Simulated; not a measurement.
# S4Ni4Zr4, PBE +U: a self-consistent calculation at fixed positions

Program: an electronic-structure code (development build), plane waves with its own PAW datasets. The cell is a known structure type with other elements put in, then strained and with its atoms displaced. It was generated, and needn't be a real material.

## Input

Lengths are in Å, energies in eV and positions fractional. Keys for the starting density, mixing and convergence are left out.

```yaml
crystal:
  lattice:
    - [6.735993, -0.002453, 0.009171]
    - [-0.001227, 3.369459, 0.002935]
    - [3.378419, 0.005443, 7.685964]
  atoms:
    - { symbol: S, position: [0.198478, 0.499315, 0.611604] }
    - { symbol: S, position: [0.696388, 0.48938, 0.61206] }
    - { symbol: S, position: [0.056286, 0.004965, 0.381671] }
    - { symbol: S, position: [0.553241, 0.00683, 0.373247] }
    - { symbol: Ni, position: [0.007622, 0.971301, 0.015306], spin: 2.0 }
    - { symbol: Ni, position: [0.497908, 0.992701, 0.008241], spin: 2.0 }
    - { symbol: Ni, position: [0.24701, 0.493462, 0.996149], spin: 2.0 }
    - { symbol: Ni, position: [0.735918, 0.509604, 0.008408], spin: 2.0 }
    - { symbol: Zr, position: [0.375781, 0.497147, 0.259825] }
    - { symbol: Zr, position: [0.873933, 0.489318, 0.274717] }
    - { symbol: Zr, position: [0.389935, 0.005237, 0.723989] }
    - { symbol: Zr, position: [0.878189, 0.982746, 0.731082] }
kpoints:
  mp_grid: { grid: [3, 5, 3], shift: [0.5, 0.0, 0.0] }
magnetization:
  spin_polarized: true
scf:
  occupations: { method: fermi_dirac }
hamiltonian:
  pseudopotentials: { kind: paw }
  xc: pbe
  hubbard:
    sites: [{ species: Ni, l: d, u_eff: 5.69 }]
    projectors: all-electron-ortho-atomic
basis:
  ecutwfc: 420
```

## Result

- Free energy: -43701.4869 eV per cell, -3641.7906 eV per atom (its zero depends on the PAW datasets)
- Energy extrapolated to zero smearing: -43701.3906 eV per cell
- Valence electrons: 144
- k-points at the start of the run: 23
- Spin: collinear
- Total spin moment of the cell: about 0.1 μB

Electrons near each atom are the smooth valence density's integral over a sphere (radii in Å: S 1.32, Ni 1.38, Zr 1.40). The spheres may overlap, only waves up to 11 Å⁻¹ are summed, and the values aren't ionic charges. The spin moments are the program's own, from other spheres that don't overlap.

| Atom | Electrons | Spin moment, μB |
|---|---|---|
| S 1 | 5.66 | 0.00 |
| S 2 | 5.73 | 0.00 |
| S 3 | 5.71 | 0.00 |
| S 4 | 5.69 | 0.00 |
| Ni 5 | 17.98 | 0.06 |
| Ni 6 | 18.06 | 0.05 |
| Ni 7 | 18.04 | 0.06 |
| Ni 8 | 17.99 | 0.06 |
| Zr 9 | 10.45 | -0.01 |
| Zr 10 | 10.43 | -0.01 |
| Zr 11 | 10.32 | -0.01 |
| Zr 12 | 10.27 | -0.01 |

Long-wave Fourier components of the smooth valence density, as its integral over the cell times exp(-iG·r), in electrons:

| h k l | d, Å | Re | Im |
|---|---|---|---|
| 0 0 1 | 7.681 | 47.8 | -3.64 |
| 1 0 1 | 6.175 | -0.96 | -2.18 |
| 1 0 0 | 6.163 | -1.85 | -0.58 |
| 1 0 2 | 4.082 | 0.50 | -1.16 |
| 1 0 -1 | 4.071 | -2.08 | -0.52 |
| 0 0 2 | 3.841 | 32.4 | -6.21 |
| 0 1 0 | 3.369 | -0.28 | 3.00 |
| 2 0 1 | 3.368 | -0.13 | -8.44 |
| 0 1 1 | 3.088 | -1.08 | 18.8 |
| 2 0 2 | 3.088 | -1.53 | -23.2 |
| 0 1 -1 | 3.084 | 0.26 | -11.3 |
| 2 0 0 | 3.081 | 1.46 | 13.4 |
| 1 -1 0 | 2.958 | 1.93 | -2.75 |
| 1 1 1 | 2.958 | -2.21 | -0.11 |

This state isn't known to be the ground state.
